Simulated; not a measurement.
# N4O3CH6, PBE: a self-consistent calculation at fixed positions

Program: an electronic-structure code (development build), plane waves with its own PAW datasets. The cell is disordered. It was generated, and needn't be a real material.

## Input

Lengths are in Å, energies in eV and positions fractional. Keys for the starting density, mixing and convergence are left out.

```yaml
crystal:
  lattice:
    - [6.322374, -0.117738, 0.882212]
    - [-0.672431, 4.658488, -0.257659]
    - [1.04886, 0.67087, 5.522772]
  atoms:
    - { symbol: "N", position: [0.89147, 0.208189, 0.648342] }
    - { symbol: O, position: [0.29145, 0.14551, 0.549257] }
    - { symbol: O, position: [0.994764, 0.591043, 0.295241] }
    - { symbol: O, position: [0.272939, 0.944237, 0.963624] }
    - { symbol: C, position: [0.964146, 0.725743, 0.745971] }
    - { symbol: "N", position: [0.631703, 0.909814, 0.049973] }
    - { symbol: "N", position: [0.611443, 0.493215, 0.59334] }
    - { symbol: "N", position: [0.199297, 0.430591, 0.895223] }
    - { symbol: H, position: [0.373799, 0.746024, 0.581452] }
    - { symbol: H, position: [0.526516, 0.308945, 0.974658] }
    - { symbol: H, position: [0.256585, 0.271353, 0.215177] }
    - { symbol: H, position: [0.450986, 0.52975, 0.308408] }
    - { symbol: H, position: [0.942159, 0.057965, 0.128944] }
    - { symbol: H, position: [0.297399, 0.816529, 0.31295] }
kpoints:
  mp_grid: { grid: [3, 4, 4], shift: [0.0, 0.0, 0.5] }
magnetization:
  spin_polarized: false
scf:
  occupations: { method: gaussian, width: 0.1638 }
  lower_state_search: "off"
hamiltonian:
  pseudopotentials: { kind: paw }
  xc: pbe
basis:
  ecutwfc: 420
```

## Result

- Free energy: -3535.8876 eV per cell, -252.5634 eV per atom (its zero depends on the PAW datasets)
- Energy extrapolated to zero smearing: -3535.8178 eV per cell
- Valence electrons: 48
- k-points at the start of the run: 24
- Spin: not polarised

Electrons near each atom are the smooth valence density's integral over a sphere (radii in Å: N 1.02, O 0.95, C 1.06, H 0.66). The spheres may overlap, only waves up to 11 Å⁻¹ are summed, and the values aren't ionic charges.

| Atom | Electrons |
|---|---|
| N 1 | 4.00 |
| O 2 | 5.16 |
| O 3 | 5.13 |
| O 4 | 5.15 |
| C 5 | 2.75 |
| N 6 | 4.06 |
| N 7 | 4.02 |
| N 8 | 4.01 |
| H 9 | 0.36 |
| H 10 | 0.35 |
| H 11 | 0.36 |
| H 12 | 0.39 |
| H 13 | 0.34 |
| H 14 | 0.36 |

Long-wave Fourier components of the smooth valence density, as its integral over the cell times exp(-iG·r), in electrons:

| h k l | d, Å | Re | Im |
|---|---|---|---|
| 1 0 0 | 5.949 | 3.27 | -7.11 |
| 0 0 1 | 5.346 | 0.08 | 5.68 |
| 1 0 1 | 4.841 | -0.49 | -3.57 |
| 0 1 0 | 4.626 | -0.10 | -0.38 |
| 1 -1 0 | 4.040 | -1.51 | -4.76 |
| 0 1 1 | 3.678 | 10.8 | 6.90 |
| 1 -1 1 | 3.461 | -4.53 | 9.69 |
| 1 0 -1 | 3.454 | -2.23 | -2.24 |
| 1 1 0 | 3.358 | -6.65 | -2.59 |
| 0 1 -1 | 3.342 | 0.72 | 4.27 |
| 1 1 1 | 3.239 | 0.25 | 7.68 |
| 2 0 1 | 3.059 | -5.74 | -9.99 |
| 1 -1 -1 | 3.028 | -3.92 | 1.52 |
| 2 0 0 | 2.974 | -2.97 | 0.72 |

This state isn't known to be the ground state.
